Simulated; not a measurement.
# C2H6, PBE: a self-consistent calculation at fixed positions

Program: an electronic-structure code (development build), plane waves with its own PAW datasets. The system is an isolated atom, molecule or cluster in a periodic box.

## Input

Lengths are in Å, energies in eV and positions fractional. Keys for the starting density, mixing and convergence are left out.

```yaml
crystal:
  lattice:
    - [9.730856, 0.0, 0.0]
    - [0.0, 9.149107, 0.0]
    - [0.0, 0.0, 9.215255]
  atoms:
    - { symbol: C, position: [0.424700459, 0.466506622, 0.494465741] }
    - { symbol: C, position: [0.576691448, 0.497622482, 0.521897078] }
    - { symbol: H, position: [0.411688216, 0.427316457, 0.384742258] }
    - { symbol: H, position: [0.364356233, 0.566734884, 0.506832854] }
    - { symbol: H, position: [0.393350665, 0.387523927, 0.569944656] }
    - { symbol: H, position: [0.635643767, 0.465293179, 0.426789236] }
    - { symbol: H, position: [0.592346472, 0.612476073, 0.535886501] }
    - { symbol: H, position: [0.613718605, 0.436123378, 0.615257742] }
kpoints:
  mp_grid: { grid: [1, 1, 1], shift: [0.0, 0.0, 0.0] }
magnetization:
  spin_polarized: false
scf:
  occupations: { method: fermi_dirac }
  lower_state_search: "off"
hamiltonian:
  pseudopotentials: { kind: paw }
  xc: pbe
basis:
  ecutwfc: 420
```

## Result

- Free energy: -598.6334 eV per cell, -74.8292 eV per atom (its zero depends on the PAW datasets)
- Energy extrapolated to zero smearing: -598.6334 eV per cell
- Valence electrons: 14
- k-points at the start of the run: 1
- Spin: not polarised

Electrons near each atom are the smooth valence density's integral over a sphere (radii in Å: C 1.06, H 0.66). The spheres may overlap, only waves up to 11 Å⁻¹ are summed, and the values aren't ionic charges.

| Atom | Electrons |
|---|---|
| C 1 | 4.69 |
| C 2 | 4.66 |
| H 3 | 0.89 |
| H 4 | 0.87 |
| H 5 | 0.93 |
| H 6 | 0.88 |
| H 7 | 0.91 |
| H 8 | 0.88 |

Long-wave Fourier components of the smooth valence density, as its integral over the cell times exp(-iG·r), in electrons:

| h k l | d, Å | Re | Im |
|---|---|---|---|
| 1 0 0 | 9.731 | -11.1 | 0.08 |
| 0 0 1 | 9.215 | -12.6 | 0.62 |
| 0 1 0 | 9.149 | -12.5 | -1.45 |
| 1 0 1 | 6.691 | 9.45 | -0.51 |
| 1 0 -1 | 6.691 | 10.5 | 0.49 |
| 1 1 0 | 6.666 | 9.33 | 1.00 |
| 1 -1 0 | 6.666 | 10.5 | -1.35 |
| 0 1 1 | 6.493 | 11.2 | 0.67 |
| 0 1 -1 | 6.493 | 11.3 | 1.64 |
| 1 1 1 | 5.401 | -7.88 | -0.43 |
| 1 1 -1 | 5.401 | -8.98 | -1.28 |
| 1 -1 1 | 5.401 | -9.04 | 1.41 |
| 1 -1 -1 | 5.401 | -9.93 | 0.66 |
| 2 0 0 | 4.865 | 4.55 | -0.06 |

This state isn't known to be the ground state.
